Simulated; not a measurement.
# Si2Sn2O10Ca2, r2SCAN: a self-consistent calculation at fixed positions

Program: an electronic-structure code (development build), plane waves with its own PAW datasets. The cell is strained, with displaced atoms. It was generated, and needn't be a real material.

## Input

Lengths are in Å, energies in eV and positions fractional. Keys for the starting density, mixing and convergence are left out.

```yaml
crystal:
  lattice:
    - [-7.162429, 0.050676, 0.011366]
    - [-1.299675, -4.339424, 2.989564]
    - [-1.362806, 4.363305, 2.997004]
  atoms:
    - { symbol: Si, position: [0.251876, 0.824389, 0.169133] }
    - { symbol: Si, position: [0.770288, 0.205472, 0.809769] }
    - { symbol: Sn, position: [0.511551, 0.489649, 0.491983] }
    - { symbol: Sn, position: [0.001346, 0.528563, 0.499161] }
    - { symbol: O, position: [0.275414, 0.408091, 0.574316] }
    - { symbol: O, position: [0.752447, 0.611519, 0.388294] }
    - { symbol: O, position: [0.087726, 0.097223, 0.224183] }
    - { symbol: O, position: [0.394326, 0.73828, 0.875954] }
    - { symbol: O, position: [0.93519, 0.893757, 0.752544] }
    - { symbol: O, position: [0.578879, 0.238159, 0.117658] }
    - { symbol: O, position: [0.609918, 0.208548, 0.589681] }
    - { symbol: O, position: [0.879884, 0.389256, 0.804146] }
    - { symbol: O, position: [0.372171, 0.804281, 0.389009] }
    - { symbol: O, position: [0.116968, 0.605621, 0.198905] }
    - { symbol: Ca, position: [0.748323, 0.843661, 0.145165] }
    - { symbol: Ca, position: [0.229664, 0.158165, 0.851962] }
kpoints:
  mp_grid: { grid: [3, 4, 4], shift: [0.5, 0.5, 0.0] }
magnetization:
  spin_polarized: false
scf:
  occupations: { method: gaussian, width: 0.0178 }
  lower_state_search: "off"
hamiltonian:
  pseudopotentials: { kind: paw }
  xc: r2scan
basis:
  ecutwfc: 500
```

## Result

- Free energy: -22697.1228 eV per cell, -1418.5702 eV per atom (its zero depends on the PAW datasets)
- Energy extrapolated to zero smearing: -22697.1228 eV per cell
- Valence electrons: 116
- k-points at the start of the run: 24
- Spin: not polarised

Electrons near each atom are the smooth valence density's integral over a sphere (radii in Å: Si 1.40, Sn 1.40, O 0.95, Ca 1.40). The spheres may overlap, only waves up to 11 Å⁻¹ are summed, and the values aren't ionic charges.

| Atom | Electrons |
|---|---|
| Si 1 | 7.63 |
| Si 2 | 6.75 |
| Sn 3 | 13.71 |
| Sn 4 | 13.02 |
| O 5 | 5.89 |
| O 6 | 5.85 |
| O 7 | 5.95 |
| O 8 | 6.02 |
| O 9 | 5.90 |
| O 10 | 5.83 |
| O 11 | 5.90 |
| O 12 | 6.09 |
| O 13 | 5.89 |
| O 14 | 5.97 |
| Ca 15 | 8.70 |
| Ca 16 | 8.58 |

Long-wave Fourier components of the smooth valence density, as the integral over the cell of the density times exp(-iG·r), in electrons:

| h k l | d, Å | Re | Im |
|---|---|---|---|
| 1 0 0 | 6.539 | 1.02 | -1.19 |
| 0 0 1 | 4.934 | -16.1 | -2.02 |
| 0 1 0 | 4.926 | -16.8 | 1.58 |
| 1 0 1 | 4.812 | 6.58 | 0.95 |
| 1 1 0 | 4.757 | 0.15 | 2.22 |
| 0 1 -1 | 4.351 | 13.5 | -1.11 |
| 1 -1 1 | 3.643 | -0.26 | 3.66 |
| 1 1 -1 | 3.602 | -2.14 | -6.55 |
| 1 -1 0 | 3.430 | 0.94 | -3.90 |
| 1 0 -1 | 3.415 | 2.00 | -2.14 |
| 2 0 1 | 3.296 | -31.7 | 0.41 |
| 1 1 1 | 3.271 | 0.99 | -1.09 |
| 2 0 0 | 3.270 | 4.17 | -1.13 |
| 2 1 0 | 3.263 | -29.2 | -3.06 |

This state isn't known to be the ground state.
